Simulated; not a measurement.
# Sn3Rh3La3, PBE with spin-orbit coupling: a self-consistent calculation at fixed positions

Program: an electronic-structure code (development build), plane waves with its own PAW datasets. The cell is a known structure type with other elements put in, at an estimated volume. It was generated, and needn't be a real material.

## Input

Lengths are in Å, energies in eV and positions fractional. Keys for the starting density, mixing and convergence are left out.

```yaml
crystal:
  lattice:
    - [3.914037, 6.779309, 0.0]
    - [-3.914037, 6.779309, 0.0]
    - [0.0, 0.0, 3.912481]
  atoms:
    - { symbol: Sn, position: [0.73784, 0.26216, 0.5] }
    - { symbol: Sn, position: [0.26216, 0.0, 0.5] }
    - { symbol: Sn, position: [0.0, 0.73784, 0.5] }
    - { symbol: Rh, position: [0.0, 0.0, 0.0] }
    - { symbol: La, position: [0.40395, 0.59605, 0.0] }
    - { symbol: La, position: [0.59605, 0.0, 0.0] }
    - { symbol: La, position: [0.0, 0.40395, 0.0] }
    - { symbol: Rh, position: [0.3333, 0.3334, 0.5] }
    - { symbol: Rh, position: [0.6667, 0.6666, 0.5] }
kpoints:
  mp_grid: { grid: [3, 3, 5], shift: [0.0, 0.0, 0.5] }
magnetization:
  noncollinear: true
  spin_orbit: true
scf:
  occupations: { method: fermi_dirac }
hamiltonian:
  pseudopotentials: { kind: paw_fr }
  xc: pbe
basis:
  ecutwfc: 420
```

## Result

- Free energy: -56067.0458 eV per cell, -6229.6718 eV per atom (its zero depends on the PAW datasets)
- Energy extrapolated to zero smearing: -56066.9467 eV per cell
- Valence electrons: 126
- k-points at the start of the run: 12
- Spin: spinor wavefunctions, with every site's spin moment under 0.01 μB

Electrons near each atom are the smooth valence density's integral over a sphere (radii in Å: Sn 1.40, Rh 1.40, La 1.40). The spheres may overlap, only waves up to 11 Å⁻¹ are summed, and the values aren't ionic charges.

| Atom | Electrons |
|---|---|
| Sn 1 | 12.34 |
| Sn 2 | 12.34 |
| Sn 3 | 12.34 |
| Rh 4 | 16.24 |
| La 5 | 8.30 |
| La 6 | 8.30 |
| La 7 | 8.30 |
| Rh 8 | 16.24 |
| Rh 9 | 16.24 |

Long-wave Fourier components of the smooth valence density, as its integral over the cell times exp(-iG·r), in electrons:

| h k l | d, Å | Re | Im |
|---|---|---|---|
| 0 1 0 | 6.779 | 4.76 | 0.00 |
| 1 0 0 | 6.779 | 4.77 | 0.00 |
| 1 1 0 | 6.779 | 4.77 | 0.00 |
| 1 2 0 | 3.914 | 19.8 | -9.19 |
| 1 -1 0 | 3.914 | 19.8 | -9.19 |
| 2 1 0 | 3.914 | 19.8 | 9.19 |
| 0 0 1 | 3.913 | -25.2 | 0.00 |
| 0 2 0 | 3.390 | -0.48 | 0.00 |
| 2 0 0 | 3.390 | -0.51 | 0.00 |
| 2 2 0 | 3.390 | -0.51 | 0.00 |
| 0 1 1 | 3.389 | 12.9 | 0.00 |
| 0 1 -1 | 3.389 | 12.9 | 0.00 |
| 1 0 1 | 3.389 | 12.9 | 0.00 |
| 1 0 -1 | 3.389 | 12.9 | 0.00 |

This state isn't known to be the ground state.
